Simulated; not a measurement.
# CHf, a composed functional: a self-consistent calculation at fixed positions

Program: an electronic-structure code (development build), plane waves with its own PAW datasets. The cell is a known structure type with other elements put in, at an estimated volume, with no exact symmetry. It was generated, and needn't be a real material.

## Input

Lengths are in Å, energies in eV and positions fractional. Keys for the starting density, mixing and convergence are left out.

```yaml
crystal:
  lattice:
    - [0.02367105, 2.47327943, 2.42211691]
    - [2.44178241, 0.02963284, 2.41615412]
    - [2.47676365, 2.50229888, -0.0053484]
  atoms:
    - { symbol: C, position: [0.870803, 0.953031, 0.034039] }
    - { symbol: Hf, position: [0.569968, 0.402859, 0.485213] }
kpoints:
  mp_grid: { grid: [6, 6, 6], shift: [0.0, 0.0, 0.5] }
magnetization:
  spin_polarized: false
scf:
  occupations: { method: cold, width: 0.2313 }
  lower_state_search: "off"
hamiltonian:
  pseudopotentials: { kind: paw }
  xc: { exchange: r2scan, correlation: pbe }
basis:
  ecutwfc: 500
```

## Result

- Free energy: -15984.0202 eV per cell, -7992.0101 eV per atom (its zero depends on the PAW datasets)
- Energy extrapolated to zero smearing: -15984.0202 eV per cell
- Valence electrons: 30
- k-points at the start of the run: 108
- Spin: not polarised

Electrons near each atom are the smooth valence density's integral over a sphere (radii in Å: C 1.06, Hf 1.40). The spheres may overlap, only waves up to 11 Å⁻¹ are summed, and the values aren't ionic charges.

| Atom | Electrons |
|---|---|
| C 1 | 3.90 |
| Hf 2 | 24.10 |

Long-wave Fourier components of the smooth valence density, as its integral over the cell times exp(-iG·r), in electrons:

| h k l | d, Å | Re | Im |
|---|---|---|---|
| 0 0 1 | 2.852 | -14.4 | -2.07 |
| 1 1 1 | 2.844 | -14.7 | -2.51 |
| 1 0 0 | 2.808 | -13.5 | 8.83 |
| 0 1 0 | 2.799 | -11.4 | -8.83 |
| 1 0 1 | 2.472 | 15.7 | -3.98 |
| 0 1 1 | 2.447 | 13.3 | 9.77 |
| 1 1 0 | 2.422 | 15.3 | 4.19 |
| 1 1 2 | 1.760 | 10.2 | 4.07 |
| 2 1 1 | 1.730 | 9.76 | -1.01 |
| 0 1 -1 | 1.730 | 9.26 | 5.29 |
| 1 0 -1 | 1.725 | 8.98 | -4.42 |
| 1 -1 0 | 1.719 | 5.58 | -8.25 |
| 1 2 1 | 1.717 | 6.58 | 8.23 |
| 1 0 2 | 1.497 | -7.32 | 2.09 |

This state isn't known to be the ground state.
